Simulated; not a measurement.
# Zr, HSE06: a self-consistent calculation at fixed positions

Program: an electronic-structure code (development build), plane waves with its own PAW datasets. The cell is a known structure type with other elements put in, then strained and with its atoms displaced. It was generated, and needn't be a real material.

## Input

Lengths are in Å, energies in eV and positions fractional. Keys for the starting density, mixing and convergence are left out.

```yaml
crystal:
  lattice:
    - [-1.895911, 1.84354, 1.877705]
    - [1.8562, -1.843972, 1.838426]
    - [1.903814, 1.851875, -1.878136]
  atoms:
    - { symbol: Zr, position: [0.026852, 0.010948, 0.007017] }
kpoints:
  mp_grid: { grid: [4, 4, 4], shift: [0, 0, 0] }
magnetization:
  spin_polarized: false
scf:
  occupations: { method: fermi_dirac, width: 0.0126 }
hamiltonian:
  pseudopotentials: { kind: paw }
  xc: hse06
basis:
  ecutwfc: 420
```

## Result

The hybrid ran on the mesh above. Its free energy and density were then corrected to a 7×7×7 mesh, by adding the change that a PBE run showed between the two meshes.

- Free energy: -4185.8063 eV per cell, -4185.8063 eV per atom (its zero depends on the PAW datasets)
- Valence electrons: 12
- k-points at the start of the run: 36
- Spin: not polarised

Electrons near each atom are the smooth valence density's integral over a sphere (radii in Å: Zr 1.40). The spheres may overlap, only waves up to 11 Å⁻¹ are summed, and the values aren't ionic charges.

| Atom | Electrons |
|---|---|
| Zr 1 | 9.88 |

Long-wave Fourier components of the smooth valence density, as its integral over the cell times exp(-iG·r), in electrons:

| h k l | d, Å | Re | Im |
|---|---|---|---|
| 1 0 -1 | 2.671 | 4.99 | -0.62 |
| 0 0 1 | 2.641 | 4.93 | -0.22 |
| 1 -1 0 | 2.630 | 4.88 | -0.49 |
| 0 1 -1 | 2.620 | 4.88 | -0.12 |
| 1 0 0 | 2.620 | 4.82 | -0.82 |
| 0 1 0 | 2.615 | 4.84 | -0.33 |
| 1 -1 -1 | 1.880 | 2.84 | -0.16 |
| 1 1 -1 | 1.858 | 2.72 | -0.53 |
| 1 -1 1 | 1.848 | 2.70 | -0.39 |
| 1 0 -2 | 1.540 | 1.60 | -0.13 |
| 2 -1 -1 | 1.536 | 1.54 | -0.35 |
| 1 1 -2 | 1.530 | 1.54 | -0.23 |
| 2 0 -1 | 1.528 | 1.49 | -0.45 |
| 0 1 -2 | 1.522 | 1.52 | 0.03 |

This state isn't known to be the ground state.
